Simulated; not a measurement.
# N4C4Na4Se4, a composed functional: a self-consistent calculation at fixed positions

Program: an electronic-structure code (development build), plane waves with its own PAW datasets. The cell is a known structure type with other elements put in, at an estimated volume. It was generated, and needn't be a real material.

## Input

Lengths are in Å, energies in eV and positions fractional. Keys for the starting density, mixing and convergence are left out.

```yaml
crystal:
  lattice:
    - [4.151226, 0.0, 0.0]
    - [0.0, 5.762334, 0.0]
    - [0.0, 0.0, 13.658409]
  atoms:
    - { symbol: "N", position: [0.25, 0.70826, 0.06412] }
    - { symbol: "N", position: [0.25, 0.79174, 0.56412] }
    - { symbol: "N", position: [0.75, 0.29174, 0.93588] }
    - { symbol: "N", position: [0.75, 0.20826, 0.43588] }
    - { symbol: C, position: [0.25, 0.88101, 0.11421] }
    - { symbol: C, position: [0.25, 0.61899, 0.61421] }
    - { symbol: C, position: [0.75, 0.11899, 0.88579] }
    - { symbol: C, position: [0.75, 0.38101, 0.38579] }
    - { symbol: Na, position: [0.25, 0.93949, 0.39263] }
    - { symbol: Na, position: [0.25, 0.56051, 0.89263] }
    - { symbol: Na, position: [0.75, 0.06051, 0.60737] }
    - { symbol: Na, position: [0.75, 0.43949, 0.10737] }
    - { symbol: Se, position: [0.25, 0.12013, 0.18592] }
    - { symbol: Se, position: [0.25, 0.37987, 0.68592] }
    - { symbol: Se, position: [0.75, 0.87987, 0.81408] }
    - { symbol: Se, position: [0.75, 0.62013, 0.31408] }
kpoints:
  mp_grid: { grid: [4, 3, 2], shift: [0.0, 0.5, 0.5] }
magnetization:
  spin_polarized: false
scf:
  occupations: { method: fermi_dirac, width: 0.1223 }
  lower_state_search: "off"
hamiltonian:
  pseudopotentials: { kind: paw }
  xc: { exchange: { pbe: 0.44, slater: 0.56 }, correlation: lyp }
basis:
  ecutwfc: 420
```

## Result

- Free energy: -29954.9340 eV per cell, -1872.1834 eV per atom (its zero depends on the PAW datasets)
- Energy extrapolated to zero smearing: -29954.9340 eV per cell
- Valence electrons: 136
- k-points at the start of the run: 6
- Spin: not polarised

Electrons near each atom are the smooth valence density's integral over a sphere (radii in Å: N 1.02, C 1.06, Na 1.40, Se 1.40). The spheres may overlap, only waves up to 11 Å⁻¹ are summed, and the values aren't ionic charges.

| Atom | Electrons |
|---|---|
| N 1 | 5.21 |
| N 2 | 5.21 |
| N 3 | 5.21 |
| N 4 | 5.21 |
| C 5 | 4.73 |
| C 6 | 4.73 |
| C 7 | 4.73 |
| C 8 | 4.73 |
| Na 9 | 8.25 |
| Na 10 | 8.25 |
| Na 11 | 8.25 |
| Na 12 | 8.25 |
| Se 13 | 15.45 |
| Se 14 | 15.45 |
| Se 15 | 15.45 |
| Se 16 | 15.45 |

Long-wave Fourier components of the smooth valence density, as its integral over the cell times exp(-iG·r), in electrons:

| h k l | d, Å | Re | Im |
|---|---|---|---|
| 0 0 2 | 6.829 | -18.5 | 0.00 |
| 0 1 1 | 5.309 | -4.10 | 0.00 |
| 0 1 -1 | 5.309 | -4.10 | 0.00 |
| 0 1 2 | 4.404 | -17.3 | 0.00 |
| 0 1 -2 | 4.404 | 17.3 | 0.00 |
| 0 1 3 | 3.572 | -26.9 | 0.00 |
| 0 1 -3 | 3.572 | -26.9 | 0.00 |
| 1 0 2 | 3.547 | -28.2 | 0.00 |
| 1 0 -2 | 3.547 | 28.2 | 0.00 |
| 0 0 4 | 3.415 | -37.2 | 0.00 |
| 1 1 0 | 3.368 | -0.46 | 0.00 |
| 1 -1 0 | 3.368 | 0.46 | 0.00 |
| 1 1 1 | 3.270 | -49.8 | 0.00 |
| 1 1 -1 | 3.270 | 49.8 | 0.00 |

This state isn't known to be the ground state.
